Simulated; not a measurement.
# GeSi3, r2SCAN: a self-consistent calculation at fixed positions

Program: an electronic-structure code (development build), plane waves with its own PAW datasets. The cell is disordered. It was generated, and needn't be a real material.

## Input

Lengths are in Å, energies in eV and positions fractional. Keys for the starting density, mixing and convergence are left out.

```yaml
crystal:
  lattice:
    - [4.283306, -0.104199, -0.73929]
    - [0.261201, 3.842076, -0.319686]
    - [0.439158, 0.775717, 3.526518]
  atoms:
    - { symbol: Ge, position: [0.839983, 0.31035, 0.820969] }
    - { symbol: Si, position: [0.93315, 0.749574, 0.265663] }
    - { symbol: Si, position: [0.41649, 0.203303, 0.350565] }
    - { symbol: Si, position: [0.381872, 0.731189, 0.87663] }
kpoints:
  mp_grid: { grid: [4, 5, 5], shift: [0.0, 0.5, 0.5] }
magnetization:
  spin_polarized: false
scf:
  occupations: { method: fermi_dirac }
  lower_state_search: "off"
hamiltonian:
  pseudopotentials: { kind: paw }
  xc: r2scan
basis:
  ecutwfc: 500
```

## Result

- Free energy: -6217.0927 eV per cell, -1554.2732 eV per atom (its zero depends on the PAW datasets)
- Energy extrapolated to zero smearing: -6217.0640 eV per cell
- Valence electrons: 26
- k-points at the start of the run: 51
- Spin: not polarised

Electrons near each atom are the smooth valence density's integral over a sphere (radii in Å: Ge 1.40, Si 1.40). The spheres may overlap, only waves up to 11 Å⁻¹ are summed, and the values aren't ionic charges.

| Atom | Electrons |
|---|---|
| Ge 1 | 13.20 |
| Si 2 | 3.47 |
| Si 3 | 3.42 |
| Si 4 | 3.51 |

Long-wave Fourier components of the smooth valence density, as its integral over the cell times exp(-iG·r), in electrons:

| h k l | d, Å | Re | Im |
|---|---|---|---|
| 1 0 0 | 4.333 | 4.63 | 8.00 |
| 0 1 0 | 3.818 | -3.72 | -8.24 |
| 0 0 1 | 3.595 | 4.63 | 7.79 |
| 1 1 0 | 2.961 | 5.24 | -6.83 |
| 1 0 -1 | 2.852 | 8.85 | -0.69 |
| 0 1 1 | 2.828 | 5.71 | -6.09 |
| 1 -1 0 | 2.777 | -9.06 | 0.82 |
| 1 0 1 | 2.689 | -4.54 | 6.97 |
| 0 1 -1 | 2.448 | -8.42 | 0.09 |
| 1 1 1 | 2.369 | 9.25 | 1.70 |
| 1 -1 -1 | 2.367 | -1.53 | 8.81 |
| 1 1 -1 | 2.211 | -3.91 | -7.32 |
| 2 0 0 | 2.167 | -3.09 | 7.47 |
| 1 -1 1 | 2.060 | -4.44 | -5.99 |

This state isn't known to be the ground state.
